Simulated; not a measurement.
# RuSc, a composed functional: a self-consistent calculation at fixed positions

Program: an electronic-structure code (development build), plane waves with its own PAW datasets. The cell is a known structure type with other elements put in, at an estimated volume. It was generated, and needn't be a real material.

## Input

Lengths are in Å, energies in eV and positions fractional. Keys for the starting density, mixing and convergence are left out.

```yaml
crystal:
  lattice:
    - [3.36738424, 0.0, 0.0]
    - [0.0, 3.36738424, 0.0]
    - [0.0, 0.0, 3.36738424]
  atoms:
    - { symbol: Ru, position: [0.0, 0.0, 0.0] }
    - { symbol: Sc, position: [0.5, 0.5, 0.5] }
kpoints:
  mp_grid: { grid: [5, 5, 5], shift: [0.0, 0.0, 0.0] }
magnetization:
  spin_polarized: false
scf:
  occupations: { method: cold, width: 0.0257 }
  lower_state_search: "off"
hamiltonian:
  pseudopotentials: { kind: paw }
  xc:
    exchange: { pbe: { weight: 1.0, kappa: 0.887, mu: 0.1639 } }
    correlation: lyp
basis:
  ecutwfc: 420
```

## Result

- Free energy: -7958.6847 eV per cell, -3979.3423 eV per atom (its zero depends on the PAW datasets)
- Energy extrapolated to zero smearing: -7958.6844 eV per cell
- Valence electrons: 27
- k-points at the start of the run: 10
- Spin: not polarised

Electrons near each atom are the smooth valence density's integral over a sphere (radii in Å: Ru 1.40, Sc 1.40). The spheres may overlap, only waves up to 11 Å⁻¹ are summed, and the values aren't ionic charges.

| Atom | Electrons |
|---|---|
| Ru 1 | 14.97 |
| Sc 2 | 9.60 |

Long-wave Fourier components of the smooth valence density, as its integral over the cell times exp(-iG·r), in electrons:

| h k l | d, Å | Re | Im |
|---|---|---|---|
| 0 0 1 | 3.367 | 3.73 | 0.00 |
| 0 1 0 | 3.367 | 3.73 | 0.00 |
| 1 0 0 | 3.367 | 3.73 | 0.00 |
| 0 1 1 | 2.381 | 12.5 | 0.00 |
| 0 1 -1 | 2.381 | 12.5 | 0.00 |
| 1 0 1 | 2.381 | 12.5 | 0.00 |
| 1 0 -1 | 2.381 | 12.5 | 0.00 |
| 1 1 0 | 2.381 | 12.5 | 0.00 |
| 1 -1 0 | 2.381 | 12.5 | 0.00 |
| 1 1 1 | 1.944 | 1.56 | 0.00 |
| 1 1 -1 | 1.944 | 1.56 | 0.00 |
| 1 -1 1 | 1.944 | 1.56 | 0.00 |
| 1 -1 -1 | 1.944 | 1.56 | 0.00 |
| 0 0 2 | 1.684 | 7.12 | 0.00 |

This state isn't known to be the ground state.
